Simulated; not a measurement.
# O5NdBaCo2, r2SCAN: a self-consistent calculation at fixed positions

Program: an electronic-structure code (development build), plane waves with its own PAW datasets. The cell is strained, with displaced atoms. It was generated, and needn't be a real material.

## Input

Lengths are in Å, energies in eV and positions fractional. Keys for the starting density, mixing and convergence are left out.

```yaml
crystal:
  lattice:
    - [4.089146, -0.000474, -0.015371]
    - [-0.00047, 4.045108, -0.005222]
    - [-0.029232, -0.010008, 7.802343]
  atoms:
    - { symbol: O, position: [0.989495, 0.937935, 0.505914] }
    - { symbol: O, position: [0.542532, 0.008165, 0.211922] }
    - { symbol: O, position: [0.467771, 0.026143, 0.819147] }
    - { symbol: O, position: [0.978748, 0.474216, 0.172785] }
    - { symbol: O, position: [0.980726, 0.49225, 0.798174] }
    - { symbol: Nd, position: [0.511405, 0.47214, 0.008984] }
    - { symbol: Ba, position: [0.503371, 0.494967, 0.492245] }
    - { symbol: Co, position: [0.963821, 0.997429, 0.238091] }
    - { symbol: Co, position: [0.009571, 0.010366, 0.768964] }
kpoints:
  mp_grid: { grid: [5, 5, 3], shift: [0.0, 0.5, 0.0] }
magnetization:
  spin_polarized: false
scf:
  occupations: { method: fermi_dirac }
  lower_state_search: standard
hamiltonian:
  pseudopotentials: { kind: paw }
  xc: r2scan
basis:
  ecutwfc: 500
```

## Result

- Free energy: -26417.8222 eV per cell, -2935.3136 eV per atom (its zero depends on the PAW datasets)
- Energy extrapolated to zero smearing: -26417.5893 eV per cell
- Valence electrons: 88
- k-points at the start of the run: 38
- Spin: not polarised

Electrons near each atom are the smooth valence density's integral over a sphere (radii in Å: O 0.95, Nd 1.40, Ba 1.40, Co 1.39). The spheres may overlap, only waves up to 11 Å⁻¹ are summed, and the values aren't ionic charges.

| Atom | Electrons |
|---|---|
| O 1 | 5.59 |
| O 2 | 5.72 |
| O 3 | 5.64 |
| O 4 | 5.66 |
| O 5 | 5.62 |
| Nd 6 | 11.44 |
| Ba 7 | 7.31 |
| Co 8 | 17.02 |
| Co 9 | 16.68 |

Long-wave Fourier components of the smooth valence density, as the integral over the cell of the density times exp(-iG·r), in electrons:

| h k l | d, Å | Re | Im |
|---|---|---|---|
| 0 0 1 | 7.802 | 9.41 | -0.88 |
| 1 0 0 | 4.089 | 19.1 | 5.10 |
| 0 1 0 | 4.045 | 19.0 | -2.62 |
| 0 0 2 | 3.901 | -23.6 | 0.61 |
| 1 0 -1 | 3.633 | -11.3 | -1.07 |
| 1 0 1 | 3.611 | 0.90 | 2.37 |
| 0 1 -1 | 3.595 | -6.77 | -4.01 |
| 0 1 1 | 3.587 | -4.87 | -4.14 |
| 1 -1 0 | 2.876 | 20.2 | -1.28 |
| 1 1 0 | 2.875 | 20.1 | 3.22 |
| 1 0 -2 | 2.833 | -29.6 | -1.16 |
| 1 0 2 | 2.812 | -25.4 | -3.71 |
| 0 1 -2 | 2.812 | -29.3 | -1.11 |
| 0 1 2 | 2.804 | -28.8 | 5.77 |

This state isn't known to be the ground state. Spin polarisation was switched off, and a magnetic state may lie much lower.
